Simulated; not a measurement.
# O7Sc2Ge2, PBE with spin-orbit coupling: a self-consistent calculation at fixed positions

Program: an electronic-structure code (development build), plane waves with its own PAW datasets. The cell is a known structure type with other elements put in, then strained and with its atoms displaced. It was generated, and needn't be a real material.

## Input

Lengths are in Å, energies in eV and positions fractional. Keys for the starting density, mixing and convergence are left out.

```yaml
crystal:
  lattice:
    - [3.111925, 4.033259, 0.003208]
    - [3.194979, -4.096815, -0.035277]
    - [1.02621, -0.030793, -4.480938]
  atoms:
    - { symbol: O, position: [0.392569, 0.085894, 0.764286] }
    - { symbol: O, position: [0.911551, 0.614083, 0.222969] }
    - { symbol: O, position: [0.613425, 0.921173, 0.205644] }
    - { symbol: O, position: [0.082952, 0.3991, 0.783868] }
    - { symbol: O, position: [0.001786, 0.994348, 0.48993] }
    - { symbol: O, position: [0.379285, 0.384436, 0.289332] }
    - { symbol: O, position: [0.606063, 0.60771, 0.718309] }
    - { symbol: Sc, position: [0.304306, 0.691551, 0.992703] }
    - { symbol: Sc, position: [0.675749, 0.304935, 0.017036] }
    - { symbol: Ge, position: [0.226359, 0.212503, 0.594917] }
    - { symbol: Ge, position: [0.766683, 0.779439, 0.408907] }
kpoints:
  mp_grid: { grid: [4, 4, 4], shift: [0.0, 0.5, 0.5] }
magnetization:
  noncollinear: true
  spin_orbit: true
scf:
  occupations: { method: fermi_dirac }
hamiltonian:
  pseudopotentials: { kind: paw_fr }
  xc: pbe
basis:
  ecutwfc: 420
```

## Result

- Free energy: -16834.2717 eV per cell, -1530.3883 eV per atom (its zero depends on the PAW datasets)
- Energy extrapolated to zero smearing: -16834.2717 eV per cell
- Valence electrons: 92
- k-points at the start of the run: 32
- Spin: spinor wavefunctions, with every site's spin moment under 0.01 μB

Electrons near each atom are the smooth valence density's integral over a sphere (radii in Å: O 0.95, Sc 1.40, Ge 1.40). The spheres may overlap, only waves up to 11 Å⁻¹ are summed, and the values aren't ionic charges.

| Atom | Electrons |
|---|---|
| O 1 | 6.23 |
| O 2 | 6.06 |
| O 3 | 6.11 |
| O 4 | 5.95 |
| O 5 | 6.27 |
| O 6 | 6.10 |
| O 7 | 6.07 |
| Sc 8 | 10.19 |
| Sc 9 | 10.24 |
| Ge 10 | 18.60 |
| Ge 11 | 18.57 |

Long-wave Fourier components of the smooth valence density, as its integral over the cell times exp(-iG·r), in electrons:

| h k l | d, Å | Re | Im |
|---|---|---|---|
| 0 1 0 | 4.941 | -3.06 | 0.19 |
| 1 0 0 | 4.858 | -5.49 | -0.47 |
| 0 0 1 | 4.476 | -6.36 | -0.41 |
| 1 -1 0 | 4.064 | 19.0 | -0.91 |
| 0 1 1 | 3.682 | 3.03 | -0.11 |
| 1 0 1 | 3.623 | 6.35 | -0.09 |
| 1 1 0 | 3.070 | -17.7 | 0.91 |
| 0 1 -1 | 3.043 | -24.5 | 0.31 |
| 1 0 -1 | 3.038 | -25.8 | 0.61 |
| 1 -1 -1 | 3.023 | -33.1 | 1.04 |
| 1 -1 1 | 2.995 | -32.4 | 0.40 |
| 1 1 1 | 2.853 | 33.2 | 1.16 |
| 1 -2 0 | 2.495 | 11.2 | -0.27 |
| 0 2 0 | 2.471 | -12.4 | -0.96 |

This state isn't known to be the ground state.
